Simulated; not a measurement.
# AgNMn3, a composed functional: a self-consistent calculation at fixed positions

Program: an electronic-structure code (development build), plane waves with its own PAW datasets. The cell is strained, with displaced atoms. It was generated, and needn't be a real material.

## Input

Lengths are in Å, energies in eV and positions fractional. Keys for the starting density, mixing and convergence are left out.

```yaml
crystal:
  lattice:
    - [3.95147, -0.036411, -0.092269]
    - [-0.036411, 4.039832, 0.022853]
    - [-0.092269, 0.022853, 4.070185]
  atoms:
    - { symbol: Ag, position: [0.992635, 0.000527, 0.000501] }
    - { symbol: "N", position: [0.49306, 0.516116, 0.487382] }
    - { symbol: Mn, position: [0.962513, 0.55016, 0.487585] }
    - { symbol: Mn, position: [0.509413, 0.025, 0.530806] }
    - { symbol: Mn, position: [0.51289, 0.496952, 0.974653] }
kpoints:
  mp_grid: { grid: [5, 5, 5], shift: [0.0, 0.5, 0.5] }
magnetization:
  spin_polarized: false
scf:
  occupations: { method: fermi_dirac, width: 0.0729 }
  lower_state_search: "off"
hamiltonian:
  pseudopotentials: { kind: paw }
  xc: { exchange: r2scan, correlation: pbe }
basis:
  ecutwfc: 500
```

## Result

- Free energy: -19695.4398 eV per cell, -3939.0880 eV per atom (its zero depends on the PAW datasets)
- Energy extrapolated to zero smearing: -19695.3768 eV per cell
- Valence electrons: 69
- k-points at the start of the run: 63
- Spin: not polarised

Electrons near each atom are the smooth valence density's integral over a sphere (radii in Å: Ag 1.40, N 1.02, Mn 1.40). The spheres may overlap, only waves up to 11 Å⁻¹ are summed, and the values aren't ionic charges.

| Atom | Electrons |
|---|---|
| Ag 1 | 18.22 |
| N 2 | 5.07 |
| Mn 3 | 14.82 |
| Mn 4 | 14.65 |
| Mn 5 | 14.63 |

Long-wave Fourier components of the smooth valence density, as its integral over the cell times exp(-iG·r), in electrons:

| h k l | d, Å | Re | Im |
|---|---|---|---|
| 0 0 1 | 4.067 | -0.87 | 2.98 |
| 0 1 0 | 4.039 | -0.53 | 1.97 |
| 1 0 0 | 3.948 | -1.27 | 5.03 |
| 1 0 -1 | 2.900 | 5.68 | 2.68 |
| 0 1 1 | 2.881 | 5.84 | -0.85 |
| 0 1 -1 | 2.851 | 4.55 | -3.39 |
| 1 -1 0 | 2.849 | 6.73 | -6.24 |
| 1 1 0 | 2.798 | 5.39 | 2.63 |
| 1 0 1 | 2.770 | 5.29 | -5.44 |
| 1 -1 -1 | 2.379 | 32.2 | 4.64 |
| 1 1 -1 | 2.333 | 33.0 | -2.62 |
| 1 -1 1 | 2.290 | 31.1 | 4.58 |
| 1 1 1 | 2.279 | 31.8 | -2.21 |
| 0 0 2 | 2.033 | 32.4 | 1.02 |

This state isn't known to be the ground state.
